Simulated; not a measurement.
# Rh6Cr6As6, PBE: a self-consistent calculation at fixed positions

Program: an electronic-structure code (development build), plane waves with its own PAW datasets. The cell is a crystal's, with a point defect. It was generated, and needn't be a real material.

## Input

Lengths are in Å, energies in eV and positions fractional. Keys for the starting density, mixing and convergence are left out.

```yaml
crystal:
  lattice:
    - [6.544608, -6.5e-05, 0.000348]
    - [-3.272157, 5.669268, 3.813457]
    - [3.272563, -5.668506, 3.812672]
  atoms:
    - { symbol: Rh, position: [0.272093, 0.022285, 0.013858] }
    - { symbol: Rh, position: [0.197324, 0.515761, 0.542614] }
    - { symbol: Rh, position: [0.74253, 0.874712, 0.148535] }
    - { symbol: Rh, position: [0.7549, 0.376054, 0.65548] }
    - { symbol: Rh, position: [0.992533, 0.624289, 0.372723] }
    - { symbol: Rh, position: [0.991677, 0.137074, 0.877342] }
    - { symbol: Cr, position: [0.600602, 0.291468, 0.249174] }
    - { symbol: As, position: [0.557312, 0.696594, 0.752358] }
    - { symbol: Cr, position: [0.38303, 0.442118, 0.024736] }
    - { symbol: Cr, position: [0.378622, 0.958281, 0.538246] }
    - { symbol: Cr, position: [0.991216, 0.068835, 0.454965] }
    - { symbol: Cr, position: [0.964681, 0.528579, 0.915617] }
    - { symbol: As, position: [0.979617, 0.252398, 0.275316] }
    - { symbol: As, position: [0.019996, 0.766872, 0.783842] }
    - { symbol: As, position: [0.365231, 0.848019, 0.160826] }
    - { symbol: As, position: [0.334118, 0.362754, 0.692052] }
    - { symbol: As, position: [0.6419, 0.67067, 0.340798] }
    - { symbol: Cr, position: [0.730889, 0.182777, 0.812743] }
kpoints:
  mp_grid: { grid: [3, 3, 3], shift: [0.0, 0.0, 0.0] }
magnetization:
  spin_polarized: false
scf:
  occupations: { method: cold, width: 0.0268 }
  lower_state_search: "off"
hamiltonian:
  pseudopotentials: { kind: paw }
  xc: pbe
basis:
  ecutwfc: 420
```

## Result

- Free energy: -87814.1342 eV per cell, -4878.5630 eV per atom (its zero depends on the PAW datasets)
- Energy extrapolated to zero smearing: -87814.1346 eV per cell
- Valence electrons: 276
- k-points at the start of the run: 14
- Spin: not polarised

Electrons near each atom are the smooth valence density's integral over a sphere (radii in Å: Rh 1.40, Cr 1.40, As 1.40). The spheres may overlap, only waves up to 11 Å⁻¹ are summed, and the values aren't ionic charges.

| Atom | Electrons |
|---|---|
| Rh 1 | 16.32 |
| Rh 2 | 16.69 |
| Rh 3 | 16.55 |
| Rh 4 | 16.68 |
| Rh 5 | 16.23 |
| Rh 6 | 16.46 |
| Cr 7 | 13.07 |
| As 8 | 14.08 |
| Cr 9 | 13.15 |
| Cr 10 | 13.06 |
| Cr 11 | 13.24 |
| Cr 12 | 13.63 |
| As 13 | 14.55 |
| As 14 | 14.78 |
| As 15 | 14.34 |
| As 16 | 14.57 |
| As 17 | 14.29 |
| Cr 18 | 14.07 |

Long-wave Fourier components of the smooth valence density, as its integral over the cell times exp(-iG·r), in electrons:

| h k l | d, Å | Re | Im |
|---|---|---|---|
| 0 1 0 | 6.328 | -10.3 | -4.10 |
| 0 0 1 | 6.327 | 1.26 | 8.85 |
| 0 1 -1 | 5.669 | 7.38 | 13.0 |
| 1 -1 1 | 5.668 | 14.6 | -6.11 |
| 1 0 0 | 5.668 | 17.2 | 2.25 |
| 1 0 1 | 4.967 | 0.22 | 6.84 |
| 1 -1 0 | 4.966 | -4.69 | 7.66 |
| 0 1 1 | 3.813 | 33.3 | -17.6 |
| 1 1 0 | 3.736 | 6.35 | -15.5 |
| 1 -2 1 | 3.736 | 5.21 | -6.31 |
| 1 -1 2 | 3.736 | 1.44 | 0.83 |
| 1 0 -1 | 3.735 | -11.9 | -8.26 |
| 0 2 -1 | 3.386 | -8.89 | 3.76 |
| 0 1 -2 | 3.386 | 11.2 | 5.40 |

This state isn't known to be the ground state.
